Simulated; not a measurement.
# AlO6BeSr2, PBE: a self-consistent calculation at fixed positions

Program: an electronic-structure code (development build), plane waves with its own PAW datasets. The cell is a known structure type with other elements put in, at an estimated volume. It was generated, and needn't be a real material.

## Input

Lengths are in Å, energies in eV and positions fractional. Keys for the starting density, mixing and convergence are left out.

```yaml
crystal:
  lattice:
    - [0.0, 5.49897, 0.0]
    - [5.49897, 0.0, 0.0]
    - [2.749485, 2.749485, -3.910518]
  atoms:
    - { symbol: Al, position: [0.0, 0.0, 0.0] }
    - { symbol: O, position: [0.2466, 0.2466, 0.0] }
    - { symbol: O, position: [0.2466, 0.7534, 0.0] }
    - { symbol: O, position: [0.7534, 0.7534, 0.0] }
    - { symbol: O, position: [0.7534, 0.2466, 0.0] }
    - { symbol: Be, position: [0.5, 0.5, 0.0] }
    - { symbol: O, position: [0.2471, 0.2471, 0.5058] }
    - { symbol: O, position: [0.7529, 0.7529, 0.4942] }
    - { symbol: Sr, position: [0.75, 0.25, 0.5] }
    - { symbol: Sr, position: [0.25, 0.75, 0.5] }
kpoints:
  mp_grid: { grid: [4, 4, 5], shift: [0.0, 0.0, 0.0] }
magnetization:
  spin_polarized: false
scf:
  occupations: { method: fermi_dirac }
  lower_state_search: "off"
hamiltonian:
  pseudopotentials: { kind: paw }
  xc: pbe
basis:
  ecutwfc: 420
```

## Result

- Free energy: -11129.6293 eV per cell, -1112.9629 eV per atom (its zero depends on the PAW datasets)
- Energy extrapolated to zero smearing: -11129.4656 eV per cell
- Valence electrons: 61
- k-points at the start of the run: 27
- Spin: not polarised

Electrons near each atom are the smooth valence density's integral over a sphere (radii in Å: Al 1.40, O 0.95, Be 1.31, Sr 1.40). The spheres may overlap, only waves up to 11 Å⁻¹ are summed, and the values aren't ionic charges.

| Atom | Electrons |
|---|---|
| Al 1 | 3.68 |
| O 2 | 5.58 |
| O 3 | 5.58 |
| O 4 | 5.58 |
| O 5 | 5.58 |
| Be 6 | 2.10 |
| O 7 | 5.58 |
| O 8 | 5.58 |
| Sr 9 | 8.04 |
| Sr 10 | 8.04 |

Long-wave Fourier components of the smooth valence density, as its integral over the cell times exp(-iG·r), in electrons:

| h k l | d, Å | Re | Im |
|---|---|---|---|
| 0 1 0 | 4.498 | 0.99 | 0.00 |
| 0 1 1 | 4.498 | 0.99 | 0.00 |
| 1 0 0 | 4.498 | 0.99 | 0.00 |
| 1 0 1 | 4.498 | 0.99 | 0.00 |
| 0 0 1 | 3.910 | -0.05 | 0.00 |
| 1 1 1 | 3.888 | -0.03 | 0.00 |
| 1 -1 0 | 3.888 | -0.03 | 0.00 |
| 1 1 0 | 2.757 | 0.55 | 0.00 |
| 1 1 2 | 2.757 | 0.55 | 0.00 |
| 1 -1 1 | 2.757 | 0.55 | 0.00 |
| 1 -1 -1 | 2.757 | 0.55 | 0.00 |
| 0 2 1 | 2.749 | 0.53 | 0.00 |
| 2 0 1 | 2.749 | 0.53 | 0.00 |
| 0 1 2 | 2.356 | -0.17 | 0.00 |

This state isn't known to be the ground state.
